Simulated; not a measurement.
# In4Li2Ru2, a composed functional +U: a self-consistent calculation at fixed positions

Program: an electronic-structure code (development build), plane waves with its own PAW datasets. The cell is strained, with displaced atoms. It was generated, and needn't be a real material.

## Input

Lengths are in Å, energies in eV and positions fractional. Keys for the starting density, mixing and convergence are left out.

```yaml
crystal:
  lattice:
    - [-3.310594, 6.631565, 3.416426]
    - [3.197232, 0.030543, 3.241978]
    - [3.217102, 3.2637, 0.010673]
  atoms:
    - { symbol: In, position: [0.144174, 0.379713, 0.226691] }
    - { symbol: In, position: [0.61823, 0.877956, 0.267175] }
    - { symbol: In, position: [0.375592, 0.085158, 0.748877] }
    - { symbol: In, position: [0.877941, 0.6204, 0.73477] }
    - { symbol: Li, position: [0.973784, 0.977676, 0.019893] }
    - { symbol: Li, position: [0.510819, 0.521535, 0.972526] }
    - { symbol: Ru, position: [0.241053, 0.75184, 0.501365] }
    - { symbol: Ru, position: [0.743486, 0.247393, 0.537441] }
kpoints:
  mp_grid: { grid: [3, 5, 5], shift: [0.0, 0.0, 0.5] }
magnetization:
  spin_polarized: false
scf:
  occupations: { method: fermi_dirac }
  lower_state_search: "off"
hamiltonian:
  pseudopotentials: { kind: paw }
  xc:
    exchange: { pbe: { weight: 1.0, kappa: 0.909, mu: 0.27 } }
    correlation: pbe
  hubbard:
    projectors: all-electron-ortho-atomic
    sites: [{ species: Ru, l: d, u: 2.07, j: 0.47 }]
basis:
  ecutwfc: 420
```

## Result

- Free energy: -34806.8546 eV per cell, -4350.8568 eV per atom (its zero depends on the PAW datasets)
- Energy extrapolated to zero smearing: -34806.7885 eV per cell
- Valence electrons: 90
- k-points at the start of the run: 38
- Spin: not polarised

Electrons near each atom are the smooth valence density's integral over a sphere (radii in Å: In 1.40, Li 1.40, Ru 1.40). The spheres may overlap, only waves up to 11 Å⁻¹ are summed, and the values aren't ionic charges.

| Atom | Electrons |
|---|---|
| In 1 | 11.57 |
| In 2 | 11.58 |
| In 3 | 11.57 |
| In 4 | 11.58 |
| Li 5 | 2.84 |
| Li 6 | 2.91 |
| Ru 7 | 15.21 |
| Ru 8 | 15.16 |

Eigenvalues of the Hubbard occupation matrices (for one spin):

- Ru 7 4d: 0.75 0.76 0.76 0.82 0.83
- Ru 8 4d: 0.75 0.75 0.76 0.83 0.83

Long-wave Fourier components of the smooth valence density, as its integral over the cell times exp(-iG·r), in electrons:

| h k l | d, Å | Re | Im |
|---|---|---|---|
| 1 0 0 | 7.704 | -1.09 | -0.78 |
| 1 0 1 | 3.917 | -2.75 | -1.03 |
| 0 1 0 | 3.897 | 1.50 | 2.31 |
| 0 1 1 | 3.885 | -0.24 | -1.22 |
| 2 0 0 | 3.852 | -20.3 | -1.62 |
| 1 1 1 | 3.764 | -14.9 | 2.31 |
| 0 0 1 | 3.748 | -19.2 | 3.05 |
| 1 -1 0 | 3.718 | -21.2 | -0.65 |
| 2 0 1 | 3.281 | -7.75 | 0.44 |
| 1 1 0 | 3.279 | -7.40 | 0.21 |
| 1 -1 -1 | 3.235 | -7.24 | 7.37 |
| 2 1 1 | 3.034 | -2.65 | -0.60 |
| 1 0 -1 | 3.004 | 3.54 | -1.51 |
| 2 -1 0 | 2.981 | 2.15 | -0.60 |

This state isn't known to be the ground state.
